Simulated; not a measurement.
# Te6Ga6, PBE: a self-consistent calculation at fixed positions

Program: an electronic-structure code (development build), plane waves with its own PAW datasets. The cell is strained, with displaced atoms. It was generated, and needn't be a real material.

## Input

Lengths are in Å, energies in eV and positions fractional. Keys for the starting density, mixing and convergence are left out.

```yaml
crystal:
  lattice:
    - [0.052103, 3.951413, 0.132015]
    - [8.586116, -1.864496, 0.139578]
    - [-2.820285, -0.361254, -9.91604]
  atoms:
    - { symbol: Te, position: [0.480654, 0.943035, 0.207941] }
    - { symbol: Te, position: [0.580235, 0.109526, 0.872539] }
    - { symbol: Te, position: [0.144684, 0.31568, 0.560349] }
    - { symbol: Te, position: [0.82866, 0.717238, 0.462959] }
    - { symbol: Ga, position: [0.716009, 0.56717, 0.213024] }
    - { symbol: Ga, position: [0.27447, 0.483393, 0.801775] }
    - { symbol: Ga, position: [0.446738, 0.867243, 0.404639] }
    - { symbol: Ga, position: [0.575138, 0.148797, 0.582213] }
    - { symbol: Te, position: [0.142344, 0.319899, 0.170744] }
    - { symbol: Te, position: [0.84101, 0.700122, 0.835605] }
    - { symbol: Ga, position: [0.879161, 0.713517, 0.09282] }
    - { symbol: Ga, position: [0.13195, 0.296174, 0.936396] }
kpoints:
  mp_grid: { grid: [5, 3, 2], shift: [0.5, 0.5, 0.5] }
magnetization:
  spin_polarized: false
scf:
  occupations: { method: gaussian, width: 0.1706 }
  lower_state_search: "off"
hamiltonian:
  pseudopotentials: { kind: paw }
  xc: pbe
basis:
  ecutwfc: 420
```

## Result

- Free energy: -64577.7252 eV per cell, -5381.4771 eV per atom (its zero depends on the PAW datasets)
- Energy extrapolated to zero smearing: -64577.7248 eV per cell
- Valence electrons: 174
- k-points at the start of the run: 15
- Spin: not polarised

Electrons near each atom are the smooth valence density's integral over a sphere (radii in Å: Te 1.40, Ga 1.40). The spheres may overlap, only waves up to 11 Å⁻¹ are summed, and the values aren't ionic charges.

| Atom | Electrons |
|---|---|
| Te 1 | 14.24 |
| Te 2 | 14.23 |
| Te 3 | 14.33 |
| Te 4 | 14.30 |
| Ga 5 | 12.35 |
| Ga 6 | 12.20 |
| Ga 7 | 12.51 |
| Ga 8 | 12.13 |
| Te 9 | 14.19 |
| Te 10 | 14.18 |
| Ga 11 | 12.27 |
| Ga 12 | 12.47 |

Long-wave Fourier components of the smooth valence density, as the integral over the cell of the density times exp(-iG·r), in electrons:

| h k l | d, Å | Re | Im |
|---|---|---|---|
| 0 0 1 | 9.830 | 8.31 | -5.08 |
| 0 1 0 | 8.227 | -8.61 | 0.49 |
| 0 1 -1 | 7.493 | -33.6 | 1.59 |
| 0 1 1 | 5.553 | 11.8 | -10.4 |
| 0 0 2 | 4.915 | -0.72 | 4.20 |
| 0 1 -2 | 4.906 | 27.5 | -14.7 |
| 0 2 -1 | 4.271 | -16.3 | -3.07 |
| 0 2 0 | 4.114 | -29.4 | -1.72 |
| 1 0 0 | 3.841 | -3.85 | 6.42 |
| 1 -1 0 | 3.830 | 4.96 | 6.60 |
| 0 1 2 | 3.758 | -7.51 | -2.05 |
| 1 0 -1 | 3.750 | 6.02 | -4.76 |
| 0 2 -2 | 3.746 | -43.5 | -3.09 |
| 1 -1 1 | 3.575 | 3.16 | 0.04 |

This state isn't known to be the ground state.
